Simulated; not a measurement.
# Cu4Si4Sr2, PBE: a self-consistent calculation at fixed positions

Program: an electronic-structure code (development build), plane waves with its own PAW datasets. The cell is disordered. It was generated, and needn't be a real material.

## Input

Lengths are in Å, energies in eV and positions fractional. Keys for the starting density, mixing and convergence are left out.

```yaml
crystal:
  lattice:
    - [4.594627, -3.655145, 0.473019]
    - [1.353908, 4.710745, -0.39362]
    - [0.141222, -0.788443, 6.80712]
  atoms:
    - { symbol: Cu, position: [0.189627, 0.969825, 0.892719] }
    - { symbol: Cu, position: [0.516008, 0.179037, 0.610814] }
    - { symbol: Cu, position: [0.123036, 0.165107, 0.503745] }
    - { symbol: Cu, position: [0.072169, 0.409397, 0.859301] }
    - { symbol: Si, position: [0.022549, 0.805754, 0.214421] }
    - { symbol: Si, position: [0.675456, 0.914617, 0.325185] }
    - { symbol: Si, position: [0.947992, 0.514831, 0.46057] }
    - { symbol: Si, position: [0.365018, 0.694332, 0.098603] }
    - { symbol: Sr, position: [0.606794, 0.312543, 0.119135] }
    - { symbol: Sr, position: [0.707099, 0.806724, 0.761083] }
kpoints:
  mp_grid: { grid: [4, 4, 3], shift: [0.5, 0.5, 0.0] }
magnetization:
  spin_polarized: false
scf:
  occupations: { method: fermi_dirac }
  lower_state_search: "off"
hamiltonian:
  pseudopotentials: { kind: paw }
  xc: pbe
basis:
  ecutwfc: 420
```

## Result

- Free energy: -36128.4386 eV per cell, -3612.8439 eV per atom (its zero depends on the PAW datasets)
- Energy extrapolated to zero smearing: -36128.3574 eV per cell
- Valence electrons: 112
- k-points at the start of the run: 24
- Spin: not polarised

Electrons near each atom are the smooth valence density's integral over a sphere (radii in Å: Cu 1.40, Si 1.40, Sr 1.40). The spheres may overlap, only waves up to 11 Å⁻¹ are summed, and the values aren't ionic charges.

| Atom | Electrons |
|---|---|
| Cu 1 | 18.59 |
| Cu 2 | 18.54 |
| Cu 3 | 18.60 |
| Cu 4 | 18.53 |
| Si 5 | 3.84 |
| Si 6 | 3.51 |
| Si 7 | 3.30 |
| Si 8 | 3.61 |
| Sr 9 | 8.33 |
| Sr 10 | 8.23 |

Long-wave Fourier components of the smooth valence density, as its integral over the cell times exp(-iG·r), in electrons:

| h k l | d, Å | Re | Im |
|---|---|---|---|
| 0 0 1 | 6.699 | -0.87 | 31.1 |
| 1 0 0 | 5.403 | 11.5 | -21.3 |
| 0 1 0 | 4.497 | 17.5 | -29.5 |
| 1 0 1 | 4.442 | 20.4 | -0.02 |
| 1 -1 0 | 4.322 | 2.92 | -13.3 |
| 1 -1 1 | 4.041 | -11.0 | -3.50 |
| 1 0 -1 | 4.003 | -2.43 | -11.5 |
| 0 1 -1 | 3.983 | -19.3 | 12.9 |
| 0 1 1 | 3.525 | -1.77 | 24.9 |
| 0 0 2 | 3.349 | 13.0 | 9.32 |
| 1 -1 -1 | 3.326 | -13.0 | 3.34 |
| 1 0 2 | 2.993 | 28.2 | 19.3 |
| 1 -1 2 | 2.968 | -5.48 | -2.83 |
| 1 1 0 | 2.963 | -15.9 | -10.9 |

This state isn't known to be the ground state.
